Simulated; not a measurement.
# Ir2N2Ba, LDA with spin-orbit coupling: a self-consistent calculation at fixed positions

Program: an electronic-structure code (development build), plane waves with its own PAW datasets. The cell is a known structure type with other elements put in, then strained and with its atoms displaced. It was generated, and needn't be a real material.

## Input

Lengths are in Å, energies in eV and positions fractional. Keys for the starting density, mixing and convergence are left out.

```yaml
crystal:
  lattice:
    - [-0.025248, 3.931137, -0.061433]
    - [3.951697, -0.025248, -0.012641]
    - [1.981548, 2.041987, -5.813999]
  atoms:
    - { symbol: Ir, position: [0.733018, 0.271702, 0.496846] }
    - { symbol: Ir, position: [0.264326, 0.774466, 0.478914] }
    - { symbol: "N", position: [0.375133, 0.368947, 0.265723] }
    - { symbol: "N", position: [0.634639, 0.606735, 0.751154] }
    - { symbol: Ba, position: [0.98048, 0.999654, 0.008842] }
kpoints:
  mp_grid: { grid: [5, 5, 3], shift: [0.5, 0.0, 0.5] }
magnetization:
  noncollinear: true
  spin_orbit: true
scf:
  occupations: { method: fermi_dirac }
hamiltonian:
  pseudopotentials: { kind: paw_fr }
  xc: lda
basis:
  ecutwfc: 420
```

## Result

- Free energy: -29915.8934 eV per cell, -5983.1787 eV per atom (its zero depends on the PAW datasets)
- Energy extrapolated to zero smearing: -29915.8157 eV per cell
- Valence electrons: 54
- k-points at the start of the run: 38
- Spin: spinor wavefunctions, with every site's spin moment under 0.01 μB

Electrons near each atom are the smooth valence density's integral over a sphere (radii in Å: Ir 1.40, N 1.02, Ba 1.40). The spheres may overlap, only waves up to 11 Å⁻¹ are summed, and the values aren't ionic charges.

| Atom | Electrons |
|---|---|
| Ir 1 | 15.74 |
| Ir 2 | 15.75 |
| N 3 | 4.47 |
| N 4 | 4.39 |
| Ba 5 | 7.36 |

Long-wave Fourier components of the smooth valence density, as its integral over the cell times exp(-iG·r), in electrons:

| h k l | d, Å | Re | Im |
|---|---|---|---|
| 0 0 1 | 5.775 | -22.2 | -2.57 |
| 1 0 1 | 3.756 | 0.47 | 0.82 |
| 0 1 1 | 3.746 | 0.95 | -0.49 |
| 0 1 0 | 3.731 | -0.64 | -0.38 |
| 1 0 0 | 3.685 | -2.92 | 0.76 |
| 0 0 2 | 2.887 | 15.3 | 3.21 |
| 1 -1 0 | 2.804 | -8.97 | -3.13 |
| 1 0 2 | 2.794 | 7.63 | -0.48 |
| 1 1 1 | 2.768 | -9.05 | 1.26 |
| 0 1 2 | 2.767 | 5.67 | -0.51 |
| 0 1 -1 | 2.748 | 5.80 | 0.91 |
| 1 0 -1 | 2.708 | 9.84 | 0.42 |
| 1 -1 1 | 2.540 | 18.5 | 3.87 |
| 1 1 2 | 2.523 | 18.2 | 0.33 |

This state isn't known to be the ground state.
